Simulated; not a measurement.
# Sm2Pd6, r2SCAN: a self-consistent calculation at fixed positions

Program: an electronic-structure code (development build), plane waves with its own PAW datasets. The cell matches entry 1538047 of the Crystallography Open Database, at 0.979 times its volume per atom.

## Input

Lengths are in Å, energies in eV and positions fractional. Keys for the starting density, mixing and convergence are left out.

```yaml
crystal:
  lattice:
    - [4.07812057, 0.0, 0.0]
    - [0.0, 8.15624114, 0.0]
    - [0.0, 0.0, 4.07812057]
  atoms:
    - { symbol: Sm, position: [0.0, 0.0, 0.0], spin: 5.0 }
    - { symbol: Sm, position: [0.0, 0.5, 0.0], spin: 5.0 }
    - { symbol: Pd, position: [0.0, 0.25, 0.5], spin: 1.0 }
    - { symbol: Pd, position: [0.0, 0.75, 0.5], spin: 1.0 }
    - { symbol: Pd, position: [0.5, 0.0, 0.5], spin: 1.0 }
    - { symbol: Pd, position: [0.5, 0.5, 0.5], spin: 1.0 }
    - { symbol: Pd, position: [0.5, 0.25, 0.0], spin: 1.0 }
    - { symbol: Pd, position: [0.5, 0.75, 0.0], spin: 1.0 }
kpoints:
  mp_grid: { grid: [5, 3, 5], shift: [0.5, 0.0, 0.5] }
magnetization:
  spin_polarized: true
scf:
  occupations: { method: fermi_dirac }
hamiltonian:
  pseudopotentials: { kind: paw }
  xc: r2scan
basis:
  ecutwfc: 500
```

## Result

- Free energy: -58436.3698 eV per cell, -7304.5462 eV per atom (its zero depends on the PAW datasets)
- Energy extrapolated to zero smearing: -58436.2772 eV per cell
- Valence electrons: 140
- k-points at the start of the run: 38 (the crystal's symmetry wasn't imposed)
- Spin: collinear
- Total spin moment of the cell: about 10.6 μB

Electrons near each atom are the smooth valence density's integral over a sphere (radii in Å: Sm 1.40, Pd 1.40). The spheres may overlap, only waves up to 11 Å⁻¹ are summed, and the values aren't ionic charges. The spin moments are the program's own, from other spheres that don't overlap.

| Atom | Electrons | Spin moment, μB |
|---|---|---|
| Sm 1 | 13.94 | 5.27 |
| Sm 2 | 13.94 | 5.27 |
| Pd 3 | 17.44 | -0.04 |
| Pd 4 | 17.44 | -0.04 |
| Pd 5 | 17.44 | -0.04 |
| Pd 6 | 17.44 | -0.04 |
| Pd 7 | 17.44 | -0.04 |
| Pd 8 | 17.44 | -0.04 |

Long-wave Fourier components of the smooth valence density, as its integral over the cell times exp(-iG·r), in electrons:

| h k l | d, Å | Re | Im |
|---|---|---|---|
| 0 0 1 | 4.078 | -6.15 | 0.00 |
| 0 2 0 | 4.078 | -6.14 | 0.00 |
| 1 0 0 | 4.078 | -6.15 | 0.00 |
| 0 2 1 | 2.884 | -5.97 | 0.00 |
| 0 2 -1 | 2.884 | -5.97 | 0.00 |
| 1 0 1 | 2.884 | -5.96 | 0.00 |
| 1 0 -1 | 2.884 | -5.96 | 0.00 |
| 1 2 0 | 2.884 | -5.97 | 0.00 |
| 1 -2 0 | 2.884 | -5.97 | 0.00 |
| 1 2 1 | 2.354 | 68.4 | 0.00 |
| 1 2 -1 | 2.354 | 68.4 | 0.00 |
| 1 -2 1 | 2.354 | 68.4 | 0.00 |
| 1 -2 -1 | 2.354 | 68.4 | 0.00 |
| 0 0 2 | 2.039 | 56.3 | 0.00 |

This state isn't known to be the ground state. An open f shell has many self-consistent states, and a run often ends in a higher one.
